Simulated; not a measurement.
# Pt4Sr2Cd8, PBE: a self-consistent calculation at fixed positions

Program: an electronic-structure code (development build), plane waves with its own PAW datasets. The cell is a slab in vacuum. It was generated, and needn't be a real material.

## Input

Lengths are in Å, energies in eV and positions fractional. Keys for the starting density, mixing and convergence are left out.

```yaml
crystal:
  lattice:
    - [8.035242, 0.0, 0.0]
    - [0.046002, 8.025336, 0.0]
    - [0.0, 0.0, 12.195318]
  atoms:
    - { symbol: Pt, position: [0.278406, 0.28584, 0.267949] }
    - { symbol: Pt, position: [0.223866, 0.788308, 0.094918] }
    - { symbol: Pt, position: [0.71695, 0.711744, 0.26654] }
    - { symbol: Pt, position: [0.772782, 0.232225, 0.074085] }
    - { symbol: Sr, position: [0.010532, 0.008968, 0.270573] }
    - { symbol: Sr, position: [0.500412, 0.49336, 0.090664] }
    - { symbol: Cd, position: [0.844095, 0.40053, 0.264737] }
    - { symbol: Cd, position: [0.095883, 0.336145, 0.084196] }
    - { symbol: Cd, position: [0.145277, 0.605863, 0.264011] }
    - { symbol: Cd, position: [0.899097, 0.654539, 0.090307] }
    - { symbol: Cd, position: [0.337796, 0.098021, 0.084336] }
    - { symbol: Cd, position: [0.616163, 0.162577, 0.273823] }
    - { symbol: Cd, position: [0.645221, 0.916874, 0.086905] }
    - { symbol: Cd, position: [0.396821, 0.839185, 0.261081] }
kpoints:
  mp_grid: { grid: [3, 3, 1], shift: [0.0, 0.5, 0.0] }
magnetization:
  spin_polarized: false
scf:
  occupations: { method: cold, width: 0.0512 }
  lower_state_search: "off"
hamiltonian:
  pseudopotentials: { kind: paw }
  xc: pbe
basis:
  ecutwfc: 420
```

## Result

- Free energy: -123214.8277 eV per cell, -8801.0591 eV per atom (its zero depends on the PAW datasets)
- Energy extrapolated to zero smearing: -123214.8262 eV per cell
- Valence electrons: 252
- k-points at the start of the run: 5
- Spin: not polarised

Electrons near each atom are the smooth valence density's integral over a sphere (radii in Å: Pt 1.40, Sr 1.40, Cd 1.40). The spheres may overlap, only waves up to 11 Å⁻¹ are summed, and the values aren't ionic charges.

| Atom | Electrons |
|---|---|
| Pt 1 | 16.90 |
| Pt 2 | 17.01 |
| Pt 3 | 16.91 |
| Pt 4 | 16.90 |
| Sr 5 | 8.00 |
| Sr 6 | 8.02 |
| Cd 7 | 18.85 |
| Cd 8 | 18.81 |
| Cd 9 | 18.84 |
| Cd 10 | 18.79 |
| Cd 11 | 18.84 |
| Cd 12 | 18.76 |
| Cd 13 | 18.77 |
| Cd 14 | 18.89 |

Long-wave Fourier components of the smooth valence density, as its integral over the cell times exp(-iG·r), in electrons:

| h k l | d, Å | Re | Im |
|---|---|---|---|
| 0 0 1 | 12.195 | 91.7 | -184 |
| 1 0 0 | 8.035 | 0.91 | 0.69 |
| 0 1 0 | 8.025 | -0.80 | -2.91 |
| 1 0 1 | 6.710 | 5.59 | 1.25 |
| 1 0 -1 | 6.710 | 6.39 | -2.73 |
| 0 1 1 | 6.704 | 9.23 | 3.06 |
| 0 1 -1 | 6.704 | 6.95 | -7.75 |
| 0 0 2 | 6.098 | -56.9 | -75.1 |
| 1 1 0 | 5.695 | -42.1 | -4.85 |
| 1 -1 0 | 5.662 | -49.8 | -3.20 |
| 1 1 1 | 5.160 | -23.9 | 24.9 |
| 1 1 -1 | 5.160 | -17.7 | -32.6 |
| 1 -1 1 | 5.136 | -18.4 | 36.7 |
| 1 -1 -1 | 5.136 | -13.2 | -39.2 |

This state isn't known to be the ground state.
